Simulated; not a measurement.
# Eu8Au8Ge7Si, PBE: a self-consistent calculation at fixed positions

Program: an electronic-structure code (development build), plane waves with its own PAW datasets. The cell is a crystal's, with a point defect. It was generated, and needn't be a real material.

## Input

Lengths are in Å, energies in eV and positions fractional. Keys for the starting density, mixing and convergence are left out.

```yaml
crystal:
  lattice:
    - [4.634865, 7.438464, 8.065545]
    - [7.074025, -3.889967, 4.121392]
    - [2.149278, 3.709021, -3.925053]
  atoms:
    - { symbol: Eu, position: [0.090904, 0.252566, 0.030625] }
    - { symbol: Eu, position: [0.095201, 0.745505, 0.54008] }
    - { symbol: Eu, position: [0.600844, 0.255018, 0.03245] }
    - { symbol: Eu, position: [0.635006, 0.737621, 0.556092] }
    - { symbol: Eu, position: [0.305796, 0.984675, 0.364041] }
    - { symbol: Eu, position: [0.30699, 0.503208, 0.856798] }
    - { symbol: Eu, position: [0.848637, 0.007219, 0.406054] }
    - { symbol: Eu, position: [0.813829, 0.474479, 0.834751] }
    - { symbol: Au, position: [0.089288, 0.360647, 0.561694] }
    - { symbol: Au, position: [0.100993, 0.877733, 0.105485] }
    - { symbol: Au, position: [0.592837, 0.430555, 0.606096] }
    - { symbol: Au, position: [0.570276, 0.908344, 0.096775] }
    - { symbol: Au, position: [0.384335, 0.164577, 0.920862] }
    - { symbol: Au, position: [0.38341, 0.624292, 0.408049] }
    - { symbol: Au, position: [0.903807, 0.111291, 0.891561] }
    - { symbol: Au, position: [0.879068, 0.599328, 0.400109] }
    - { symbol: Ge, position: [0.301608, 0.356587, 0.341083] }
    - { symbol: Ge, position: [0.361492, 0.830067, 0.801653] }
    - { symbol: Ge, position: [0.800125, 0.369805, 0.339797] }
    - { symbol: Si, position: [0.814896, 0.832583, 0.844682] }
    - { symbol: Ge, position: [0.998486, 0.158094, 0.557589] }
    - { symbol: Ge, position: [0.986171, 0.630731, 0.991083] }
    - { symbol: Ge, position: [0.503492, 0.195932, 0.538261] }
    - { symbol: Ge, position: [0.529064, 0.643924, 0.999273] }
kpoints:
  mp_grid: { grid: [2, 3, 4], shift: [0.0, 0.0, 0.0] }
magnetization:
  spin_polarized: false
scf:
  occupations: { method: gaussian, width: 0.2367 }
  lower_state_search: "off"
hamiltonian:
  pseudopotentials: { kind: paw }
  xc: pbe
basis:
  ecutwfc: 420
```

## Result

- Free energy: -205988.0410 eV per cell, -8582.8350 eV per atom (its zero depends on the PAW datasets)
- Energy extrapolated to zero smearing: -205984.8144 eV per cell
- Valence electrons: 390
- k-points at the start of the run: 14
- Spin: not polarised

Electrons near each atom are the smooth valence density's integral over a sphere (radii in Å: Eu 1.40, Au 1.40, Ge 1.40, Si 1.40). The spheres may overlap, only waves up to 11 Å⁻¹ are summed, and the values aren't ionic charges.

| Atom | Electrons |
|---|---|
| Eu 1 | 14.75 |
| Eu 2 | 14.71 |
| Eu 3 | 14.70 |
| Eu 4 | 14.86 |
| Eu 5 | 14.69 |
| Eu 6 | 14.74 |
| Eu 7 | 14.83 |
| Eu 8 | 14.86 |
| Au 9 | 17.97 |
| Au 10 | 17.82 |
| Au 11 | 18.03 |
| Au 12 | 17.85 |
| Au 13 | 17.93 |
| Au 14 | 17.88 |
| Au 15 | 17.97 |
| Au 16 | 18.00 |
| Ge 17 | 12.98 |
| Ge 18 | 12.93 |
| Ge 19 | 13.08 |
| Si 20 | 3.14 |
| Ge 21 | 13.34 |
| Ge 22 | 12.91 |
| Ge 23 | 12.88 |
| Ge 24 | 13.13 |

Long-wave Fourier components of the smooth valence density, as the integral over the cell of the density times exp(-iG·r), in electrons:

| h k l | d, Å | Re | Im |
|---|---|---|---|
| 1 0 0 | 10.944 | -0.06 | -5.38 |
| 1 1 0 | 8.122 | 9.20 | -21.3 |
| 0 1 0 | 7.994 | -21.1 | -13.2 |
| 2 1 0 | 5.647 | 21.9 | -1.42 |
| 1 -1 0 | 5.518 | 2.06 | -3.09 |
| 2 0 0 | 5.472 | 41.4 | 21.1 |
| 0 1 -1 | 5.451 | 16.0 | 15.2 |
| 0 0 1 | 5.438 | -12.4 | 5.14 |
| 1 0 1 | 5.329 | -13.8 | -11.0 |
| 1 1 -1 | 4.994 | -13.4 | -4.81 |
| 1 -1 1 | 4.773 | -19.6 | 1.41 |
| 1 0 -1 | 4.513 | -7.17 | -0.37 |
| 1 2 0 | 4.333 | 18.8 | 10.6 |
| 2 0 1 | 4.331 | 17.7 | 5.87 |

This state isn't known to be the ground state. Spin polarisation was switched off, and a magnetic state may lie much lower.
